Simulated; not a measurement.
# Pr2Hg2, PBE: a self-consistent calculation at fixed positions

Program: an electronic-structure code (development build), plane waves with its own PAW datasets. The cell matches entry 1523854 of the Crystallography Open Database, at 1.029 times its volume per atom.

## Input

Lengths are in Å, energies in eV and positions fractional. Keys for the starting density, mixing and convergence are left out.

```yaml
crystal:
  lattice:
    - [3.83526583, 3.83526583, 0.0]
    - [3.83526583, -3.83526583, 0.0]
    - [0.0, 0.0, 3.83526583]
  atoms:
    - { symbol: Pr, position: [0.0, 0.5, 0.5], spin: 2.0 }
    - { symbol: Pr, position: [0.5, 0.0, 0.5], spin: 2.0 }
    - { symbol: Hg, position: [0.0, 0.0, 0.0] }
    - { symbol: Hg, position: [0.5, 0.5, 0.0] }
kpoints:
  mp_grid: { grid: [4, 4, 5], shift: [0.0, 0.0, 0.0] }
magnetization:
  spin_polarized: true
scf:
  occupations: { method: gaussian, width: 0.2305 }
hamiltonian:
  pseudopotentials: { kind: paw }
  xc: pbe
basis:
  ecutwfc: 420
```

## Result

- Free energy: -41497.9763 eV per cell, -10374.4941 eV per atom (its zero depends on the PAW datasets)
- Energy extrapolated to zero smearing: -41497.7940 eV per cell
- Valence electrons: 66
- k-points at the start of the run: 42 (the crystal's symmetry wasn't imposed)
- Spin: collinear
- Total spin moment of the cell: about 5.4 μB

Electrons near each atom are the smooth valence density's integral over a sphere (radii in Å: Pr 1.40, Hg 1.40). The spheres may overlap, only waves up to 11 Å⁻¹ are summed, and the values aren't ionic charges. The spin moments are the program's own, from other spheres that don't overlap.

| Atom | Electrons | Spin moment, μB |
|---|---|---|
| Pr 1 | 10.43 | 2.39 |
| Pr 2 | 10.43 | 2.39 |
| Hg 3 | 18.66 | 0.04 |
| Hg 4 | 18.66 | 0.04 |

Long-wave Fourier components of the smooth valence density, as its integral over the cell times exp(-iG·r), in electrons:

| h k l | d, Å | Re | Im |
|---|---|---|---|
| 1 1 0 | 3.835 | 14.7 | 0.00 |
| 1 -1 0 | 3.835 | 14.7 | 0.00 |
| 0 0 1 | 3.835 | 14.7 | 0.00 |
| 0 2 0 | 2.712 | 32.4 | 0.00 |
| 2 0 0 | 2.712 | 32.4 | 0.00 |
| 1 1 1 | 2.712 | 32.4 | 0.00 |
| 1 1 -1 | 2.712 | 32.4 | 0.00 |
| 1 -1 1 | 2.712 | 32.4 | 0.00 |
| 1 -1 -1 | 2.712 | 32.4 | 0.00 |
| 0 2 1 | 2.214 | 11.2 | 0.00 |
| 0 2 -1 | 2.214 | 11.2 | 0.00 |
| 2 0 1 | 2.214 | 11.1 | 0.00 |
| 2 0 -1 | 2.214 | 11.1 | 0.00 |
| 2 2 0 | 1.918 | 18.8 | 0.00 |

This state isn't known to be the ground state. An open f shell has many self-consistent states, and a run often ends in a higher one.
